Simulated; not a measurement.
# B2Pt6Na2, a composed functional: a self-consistent calculation at fixed positions

Program: an electronic-structure code (development build), plane waves with its own PAW datasets. The cell matches entry 1511249 of the Crystallography Open Database, at 1.004 times its volume per atom.

## Input

Lengths are in Å, energies in eV and positions fractional. Keys for the starting density, mixing and convergence are left out.

```yaml
crystal:
  lattice:
    - [2.776884, 4.809701, 0.0]
    - [-2.776884, 4.809701, 0.0]
    - [0.0, 0.0, 5.510715]
  atoms:
    - { symbol: B, position: [0.3333, 0.3334, 0.5] }
    - { symbol: B, position: [0.6666, 0.6667, 0.5] }
    - { symbol: Pt, position: [0.5, 0.5, 0.2422] }
    - { symbol: Pt, position: [0.5, 0.0, 0.2422] }
    - { symbol: Pt, position: [0.0, 0.5, 0.2422] }
    - { symbol: Pt, position: [0.0, 0.5, 0.7578] }
    - { symbol: Pt, position: [0.5, 0.0, 0.7578] }
    - { symbol: Pt, position: [0.5, 0.5, 0.7578] }
    - { symbol: Na, position: [0.0, 0.0, 0.0] }
    - { symbol: Na, position: [0.0, 0.0, 0.5] }
kpoints:
  mp_grid: { grid: [2, 2, 2], shift: [0, 0, 0] }
magnetization:
  spin_polarized: false
scf:
  occupations: { method: fermi_dirac }
hamiltonian:
  pseudopotentials: { kind: paw }
  xc: { exchange: pbe, correlation: pbe, exx: { coeff: 0.21 } }
basis:
  ecutwfc: 420
```

## Result

The hybrid ran on the mesh above. Its free energy and density were then corrected to a 4×4×3 mesh, by adding the change that a PBE run showed between the two meshes.

- Free energy: -78425.5567 eV per cell, -7842.5557 eV per atom (its zero depends on the PAW datasets)
- Valence electrons: 132
- k-points at the start of the run: 6
- Spin: not polarised

Electrons near each atom are the smooth valence density's integral over a sphere (radii in Å: B 1.15, Pt 1.40, Na 1.40). The spheres may overlap, only waves up to 11 Å⁻¹ are summed, and the values aren't ionic charges.

| Atom | Electrons |
|---|---|
| B 1 | 3.34 |
| B 2 | 3.34 |
| Pt 3 | 17.22 |
| Pt 4 | 17.22 |
| Pt 5 | 17.22 |
| Pt 6 | 17.22 |
| Pt 7 | 17.22 |
| Pt 8 | 17.22 |
| Na 9 | 8.44 |
| Na 10 | 8.39 |

Long-wave Fourier components of the smooth valence density, as its integral over the cell times exp(-iG·r), in electrons:

| h k l | d, Å | Re | Im |
|---|---|---|---|
| 0 0 1 | 5.511 | -0.14 | 0.00 |
| 0 1 0 | 4.810 | -15.9 | 0.00 |
| 1 0 0 | 4.810 | -15.9 | 0.00 |
| 1 1 0 | 4.810 | -15.9 | 0.00 |
| 0 1 1 | 3.624 | 0.52 | 0.00 |
| 0 1 -1 | 3.624 | 0.52 | 0.00 |
| 1 0 1 | 3.624 | 0.52 | 0.00 |
| 1 0 -1 | 3.624 | 0.52 | 0.00 |
| 1 1 1 | 3.624 | 0.52 | 0.00 |
| 1 1 -1 | 3.624 | 0.52 | 0.00 |
| 1 -1 0 | 2.777 | -5.22 | 0.00 |
| 1 2 0 | 2.777 | -5.22 | 0.00 |
| 2 1 0 | 2.777 | -5.22 | 0.00 |
| 0 0 2 | 2.755 | -44.3 | 0.00 |

This state isn't known to be the ground state.
